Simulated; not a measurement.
# Rh4Sb4S4, r2SCAN: a self-consistent calculation at fixed positions

Program: an electronic-structure code (development build), plane waves with its own PAW datasets. The cell is a known structure type with other elements put in, then strained and with its atoms displaced. It was generated, and needn't be a real material.

## Input

Lengths are in Å, energies in eV and positions fractional. Keys for the starting density, mixing and convergence are left out.

```yaml
crystal:
  lattice:
    - [6.078956, 0.018039, -0.037308]
    - [0.018039, 6.122844, 0.015129]
    - [-0.037308, 0.015129, 5.984591]
  atoms:
    - { symbol: Rh, position: [0.019597, 0.251163, 0.97802] }
    - { symbol: Rh, position: [0.993834, 0.715752, 0.496019] }
    - { symbol: Rh, position: [0.514235, 0.282912, 0.534307] }
    - { symbol: Rh, position: [0.470761, 0.751596, 0.991805] }
    - { symbol: Sb, position: [0.383867, 0.644571, 0.383244] }
    - { symbol: Sb, position: [0.624725, 0.349892, 0.869322] }
    - { symbol: Sb, position: [0.11855, 0.639947, 0.889878] }
    - { symbol: Sb, position: [0.864589, 0.346904, 0.375638] }
    - { symbol: S, position: [0.634467, 0.878687, 0.60135] }
    - { symbol: S, position: [0.360649, 0.128244, 0.093401] }
    - { symbol: S, position: [0.893737, 0.860372, 0.10896] }
    - { symbol: S, position: [0.117715, 0.13079, 0.632236] }
kpoints:
  mp_grid: { grid: [3, 3, 3], shift: [0.0, 0.5, 0.5] }
magnetization:
  spin_polarized: false
scf:
  occupations: { method: fermi_dirac, width: 0.0612 }
  lower_state_search: "off"
hamiltonian:
  pseudopotentials: { kind: paw }
  xc: r2scan
basis:
  ecutwfc: 500
```

## Result

- Free energy: -55284.8573 eV per cell, -4607.0714 eV per atom (its zero depends on the PAW datasets)
- Energy extrapolated to zero smearing: -55284.8572 eV per cell
- Valence electrons: 152
- k-points at the start of the run: 14
- Spin: not polarised

Electrons near each atom are the smooth valence density's integral over a sphere (radii in Å: Rh 1.40, Sb 1.40, S 1.32). The spheres may overlap, only waves up to 11 Å⁻¹ are summed, and the values aren't ionic charges.

| Atom | Electrons |
|---|---|
| Rh 1 | 16.68 |
| Rh 2 | 16.52 |
| Rh 3 | 16.87 |
| Rh 4 | 16.53 |
| Sb 5 | 13.34 |
| Sb 6 | 13.61 |
| Sb 7 | 13.54 |
| Sb 8 | 13.36 |
| S 9 | 5.37 |
| S 10 | 5.45 |
| S 11 | 5.42 |
| S 12 | 5.42 |

Long-wave Fourier components of the smooth valence density, as the integral over the cell of the density times exp(-iG·r), in electrons:

| h k l | d, Å | Re | Im |
|---|---|---|---|
| 0 1 0 | 6.123 | -24.0 | -0.88 |
| 1 0 0 | 6.079 | 0.53 | -1.62 |
| 0 0 1 | 5.984 | 0.79 | 6.36 |
| 1 1 0 | 4.327 | 18.8 | -0.55 |
| 1 -1 0 | 4.301 | -18.2 | -0.67 |
| 1 0 -1 | 4.291 | 1.81 | -5.73 |
| 0 1 1 | 4.290 | 11.2 | -0.24 |
| 0 1 -1 | 4.269 | -0.33 | 0.30 |
| 1 0 1 | 4.238 | 2.10 | -10.0 |
| 1 1 -1 | 3.515 | 9.46 | -25.3 |
| 1 -1 -1 | 3.513 | -11.9 | 24.7 |
| 1 1 1 | 3.498 | -13.0 | -25.4 |
| 1 -1 1 | 3.472 | 10.3 | 25.9 |
| 0 2 0 | 3.061 | -52.1 | -0.36 |

This state isn't known to be the ground state.
